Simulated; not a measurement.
# Ag2In2Se4, r2SCAN with spin-orbit coupling: a self-consistent calculation at fixed positions

Program: an electronic-structure code (development build), plane waves with its own PAW datasets. The cell is a known structure type with other elements put in, then strained and with its atoms displaced. It was generated, and needn't be a real material.

## Input

Lengths are in Å, energies in eV and positions fractional. Keys for the starting density, mixing and convergence are left out.

```yaml
crystal:
  lattice:
    - [0.004063, 6.07877, -0.100213]
    - [6.177611, 0.004063, 0.044053]
    - [3.050832, 3.132421, -5.563889]
  atoms:
    - { symbol: Ag, position: [0.991158, 0.987232, 0.011502] }
    - { symbol: Ag, position: [0.741957, 0.238773, 0.499705] }
    - { symbol: In, position: [0.521793, 0.520473, 0.986729] }
    - { symbol: In, position: [0.269817, 0.761155, 0.487101] }
    - { symbol: Se, position: [0.37396, 0.413598, 0.755516] }
    - { symbol: Se, position: [0.588108, 0.139046, 0.243583] }
    - { symbol: Se, position: [0.865661, 0.841015, 0.739269] }
    - { symbol: Se, position: [0.15456, 0.612577, 0.254659] }
kpoints:
  mp_grid: { grid: [4, 4, 3], shift: [0.5, 0.5, 0.0] }
magnetization:
  noncollinear: true
  spin_orbit: true
scf:
  occupations: { method: methfessel_paxton, width: 0.0207 }
hamiltonian:
  pseudopotentials: { kind: paw_fr }
  xc: r2scan
basis:
  ecutwfc: 500
```

## Result

- Free energy: -48299.0821 eV per cell, -6037.3853 eV per atom (its zero depends on the PAW datasets)
- Energy extrapolated to zero smearing: -48299.0821 eV per cell
- Valence electrons: 128
- k-points at the start of the run: 24
- Spin: spinor wavefunctions, with every site's spin moment under 0.01 μB

Electrons near each atom are the smooth valence density's integral over a sphere (radii in Å: Ag 1.40, In 1.40, Se 1.40). The spheres may overlap, only waves up to 11 Å⁻¹ are summed, and the values aren't ionic charges.

| Atom | Electrons |
|---|---|
| Ag 1 | 17.93 |
| Ag 2 | 18.01 |
| In 3 | 11.87 |
| In 4 | 11.68 |
| Se 5 | 15.19 |
| Se 6 | 15.29 |
| Se 7 | 15.36 |
| Se 8 | 15.21 |

Long-wave Fourier components of the smooth valence density, as the integral over the cell of the density times exp(-iG·r), in electrons:

| h k l | d, Å | Re | Im |
|---|---|---|---|
| 0 0 1 | 5.533 | -0.35 | -1.22 |
| 0 1 0 | 5.427 | 1.82 | -0.38 |
| 1 0 1 | 5.402 | 0.94 | -2.66 |
| 0 1 1 | 5.361 | -1.48 | 2.02 |
| 1 0 0 | 5.254 | -0.60 | 4.67 |
| 1 1 1 | 4.335 | 0.88 | -1.82 |
| 1 -1 0 | 4.328 | 0.60 | 0.89 |
| 1 -1 1 | 3.466 | 42.2 | 45.3 |
| 1 1 2 | 3.435 | 45.9 | -44.9 |
| 1 1 0 | 3.391 | 42.4 | 45.8 |
| 1 -1 -1 | 3.355 | 44.7 | -46.7 |
| 1 0 2 | 3.200 | 11.3 | 6.59 |
| 0 1 -1 | 3.187 | 8.11 | 9.96 |
| 0 1 2 | 3.147 | 11.0 | -11.3 |

This state isn't known to be the ground state.
